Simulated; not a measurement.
# ScB12, r2SCAN: a self-consistent calculation at fixed positions

Program: an electronic-structure code (development build), plane waves with its own PAW datasets. The cell is a slab in vacuum. It was generated, and needn't be a real material.

## Input

Lengths are in Å, energies in eV and positions fractional. Keys for the starting density, mixing and convergence are left out.

```yaml
crystal:
  lattice:
    - [5.274581, 0.0, 0.0]
    - [2.614014, 4.427324, 0.0]
    - [0.0, 0.0, 11.567807]
  atoms:
    - { symbol: Sc, position: [0.103822, 0.101908, 0.119297] }
    - { symbol: B, position: [0.564944, 0.527009, 0.060721] }
    - { symbol: B, position: [0.52934, 0.218218, 0.067934] }
    - { symbol: B, position: [0.105537, 0.413823, 0.291888] }
    - { symbol: B, position: [0.131215, 0.772329, 0.302303] }
    - { symbol: B, position: [0.682767, 0.653751, 0.169481] }
    - { symbol: B, position: [0.448544, 0.747644, 0.288502] }
    - { symbol: B, position: [0.473738, 0.077879, 0.301347] }
    - { symbol: B, position: [0.654005, 0.009893, 0.179206] }
    - { symbol: B, position: [0.009836, 0.661055, 0.179542] }
    - { symbol: B, position: [0.771396, 0.096235, 0.298432] }
    - { symbol: B, position: [0.78245, 0.420119, 0.299664] }
    - { symbol: B, position: [0.245735, 0.542836, 0.062591] }
kpoints:
  mp_grid: { grid: [4, 4, 1], shift: [0.5, 0.0, 0.0] }
magnetization:
  spin_polarized: false
scf:
  occupations: { method: fermi_dirac }
  lower_state_search: "off"
hamiltonian:
  pseudopotentials: { kind: paw }
  xc: r2scan
basis:
  ecutwfc: 500
```

## Result

- Free energy: -4012.4552 eV per cell, -308.6504 eV per atom (its zero depends on the PAW datasets)
- Energy extrapolated to zero smearing: -4012.4028 eV per cell
- Valence electrons: 47
- k-points at the start of the run: 8
- Spin: not polarised

Electrons near each atom are the smooth valence density's integral over a sphere (radii in Å: Sc 1.40, B 1.15). The spheres may overlap, only waves up to 11 Å⁻¹ are summed, and the values aren't ionic charges.

| Atom | Electrons |
|---|---|
| Sc 1 | 9.47 |
| B 2 | 3.18 |
| B 3 | 3.36 |
| B 4 | 3.16 |
| B 5 | 3.15 |
| B 6 | 3.48 |
| B 7 | 3.37 |
| B 8 | 3.31 |
| B 9 | 3.74 |
| B 10 | 3.49 |
| B 11 | 3.45 |
| B 12 | 3.29 |
| B 13 | 3.27 |

Long-wave Fourier components of the smooth valence density, as its integral over the cell times exp(-iG·r), in electrons:

| h k l | d, Å | Re | Im |
|---|---|---|---|
| 0 0 1 | 11.568 | 14.3 | -34.4 |
| 0 0 2 | 5.784 | -10.7 | -12.0 |
| 1 0 0 | 4.542 | 2.19 | -2.00 |
| 1 1 0 | 4.521 | 1.72 | -3.21 |
| 0 1 0 | 4.427 | 2.77 | -2.77 |
| 1 0 1 | 4.228 | 0.66 | -5.47 |
| 1 0 -1 | 4.228 | 1.35 | -0.34 |
| 1 1 1 | 4.211 | -0.61 | -2.09 |
| 1 1 -1 | 4.211 | 4.76 | -2.21 |
| 0 1 1 | 4.135 | -0.01 | -5.81 |
| 0 1 -1 | 4.135 | 1.91 | 0.16 |
| 0 0 3 | 3.856 | 0.24 | -3.12 |
| 1 0 2 | 3.572 | -4.49 | -5.88 |
| 1 0 -2 | 3.572 | 1.01 | 0.65 |

This state isn't known to be the ground state.
